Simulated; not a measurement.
# CdCuLa2Se2O2, BLYP: a self-consistent calculation at fixed positions

Program: an electronic-structure code (development build), plane waves with its own PAW datasets. The cell is a crystal's, with a point defect. It was generated, and needn't be a real material.

## Input

Lengths are in Å, energies in eV and positions fractional. Keys for the starting density, mixing and convergence are left out.

```yaml
crystal:
  lattice:
    - [4.10069, -0.02284, 0.038348]
    - [-0.02284, 4.212016, -0.080289]
    - [0.08295, -0.173671, 8.772575]
  atoms:
    - { symbol: Cd, position: [0.229248, 0.77077, 0.525847] }
    - { symbol: Cu, position: [0.759852, 0.229933, 0.485213] }
    - { symbol: La, position: [0.201434, 0.247989, 0.120895] }
    - { symbol: La, position: [0.717843, 0.733154, 0.839441] }
    - { symbol: Se, position: [0.257846, 0.223241, 0.636921] }
    - { symbol: Se, position: [0.722004, 0.694286, 0.348397] }
    - { symbol: O, position: [0.211986, 0.824848, 0.994843] }
    - { symbol: O, position: [0.741642, 0.23658, 0.012032] }
kpoints:
  mp_grid: { grid: [5, 4, 2], shift: [0.5, 0.5, 0.0] }
magnetization:
  spin_polarized: false
scf:
  occupations: { method: gaussian, width: 0.0207 }
  lower_state_search: "off"
hamiltonian:
  pseudopotentials: { kind: paw }
  xc: blyp
total_charge: -2
basis:
  ecutwfc: 420
```

## Result

- Free energy: -39517.6534 eV per cell, -4939.7067 eV per atom (its zero depends on the PAW datasets)
- Energy extrapolated to zero smearing: -39517.6525 eV per cell
- Valence electrons: 107
- k-points at the start of the run: 20
- Spin: not polarised

Electrons near each atom are the smooth valence density's integral over a sphere (radii in Å: Cd 1.40, Cu 1.40, La 1.40, Se 1.40, O 0.95). The spheres may overlap, only waves up to 11 Å⁻¹ are summed, and the values aren't ionic charges.

| Atom | Electrons |
|---|---|
| Cd 1 | 19.54 |
| Cu 2 | 18.94 |
| La 3 | 8.71 |
| La 4 | 8.43 |
| Se 5 | 15.83 |
| Se 6 | 15.43 |
| O 7 | 5.80 |
| O 8 | 5.78 |

Long-wave Fourier components of the smooth valence density, as its integral over the cell times exp(-iG·r), in electrons:

| h k l | d, Å | Re | Im |
|---|---|---|---|
| 0 0 1 | 8.767 | -32.0 | 1.77 |
| 0 0 2 | 4.383 | 33.5 | -3.89 |
| 0 1 0 | 4.209 | 4.10 | -1.59 |
| 1 0 0 | 4.100 | 1.79 | 0.66 |
| 0 1 -1 | 3.853 | -5.95 | -4.48 |
| 1 0 1 | 3.740 | 15.7 | -1.25 |
| 0 1 1 | 3.739 | 5.34 | 4.98 |
| 1 0 -1 | 3.688 | -15.2 | -0.24 |
| 0 1 -2 | 3.097 | 30.0 | 0.14 |
| 1 0 2 | 3.022 | -30.1 | -5.65 |
| 0 1 2 | 2.979 | -14.9 | -11.7 |
| 1 0 -2 | 2.967 | 38.7 | 1.51 |
| 1 -1 0 | 2.953 | -6.04 | -6.22 |
| 0 0 3 | 2.922 | -3.56 | 1.78 |

This state isn't known to be the ground state.
